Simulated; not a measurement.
# Zn2Br4, PBE: a self-consistent calculation at fixed positions

Program: an electronic-structure code (development build), plane waves with its own PAW datasets. The cell is strained, with displaced atoms. It was generated, and needn't be a real material.

## Input

Lengths are in Å, energies in eV and positions fractional. Keys for the starting density, mixing and convergence are left out.

```yaml
crystal:
  lattice:
    - [5.829982, 3.269295, -0.035752]
    - [-1.984457, 3.340534, -0.041948]
    - [0.025499, -2.289443, 6.273789]
  atoms:
    - { symbol: Zn, position: [0.003488, 0.00292, 0.010985] }
    - { symbol: Zn, position: [0.495115, 0.492784, 0.989879] }
    - { symbol: Br, position: [0.110748, 0.386959, 0.749352] }
    - { symbol: Br, position: [0.622399, 0.869932, 0.745106] }
    - { symbol: Br, position: [0.373152, 0.127823, 0.258508] }
    - { symbol: Br, position: [0.874439, 0.61301, 0.227935] }
kpoints:
  mp_grid: { grid: [3, 5, 3], shift: [0.0, 0.0, 0.5] }
magnetization:
  spin_polarized: false
scf:
  occupations: { method: fermi_dirac }
  lower_state_search: "off"
hamiltonian:
  pseudopotentials: { kind: paw }
  xc: pbe
basis:
  ecutwfc: 420
```

## Result

- Free energy: -17775.4143 eV per cell, -2962.5691 eV per atom (its zero depends on the PAW datasets)
- Energy extrapolated to zero smearing: -17775.4143 eV per cell
- Valence electrons: 52
- k-points at the start of the run: 23
- Spin: not polarised

Electrons near each atom are the smooth valence density's integral over a sphere (radii in Å: Zn 1.40, Br 1.40). The spheres may overlap, only waves up to 11 Å⁻¹ are summed, and the values aren't ionic charges.

| Atom | Electrons |
|---|---|
| Zn 1 | 10.94 |
| Zn 2 | 10.84 |
| Br 3 | 6.03 |
| Br 4 | 6.03 |
| Br 5 | 6.02 |
| Br 6 | 6.08 |

Long-wave Fourier components of the smooth valence density, as its integral over the cell times exp(-iG·r), in electrons:

| h k l | d, Å | Re | Im |
|---|---|---|---|
| 1 0 0 | 6.566 | 0.31 | -0.30 |
| 0 0 1 | 6.245 | 21.7 | 0.03 |
| 1 0 -1 | 5.015 | 1.14 | 1.16 |
| 1 0 1 | 4.155 | 0.38 | -1.02 |
| 0 1 -1 | 3.732 | -0.04 | 1.13 |
| 0 1 0 | 3.686 | -0.52 | -0.53 |
| 1 -1 0 | 3.333 | 16.9 | -0.19 |
| 1 1 -1 | 3.284 | 17.3 | 0.37 |
| 2 0 0 | 3.283 | 18.0 | 0.20 |
| 1 -1 1 | 3.206 | 4.47 | -0.94 |
| 2 0 -1 | 3.158 | 4.75 | -0.19 |
| 0 0 2 | 3.123 | 4.89 | -0.81 |
| 1 1 0 | 3.107 | 4.87 | -0.11 |
| 1 0 -2 | 3.049 | -0.96 | 2.42 |

This state isn't known to be the ground state.
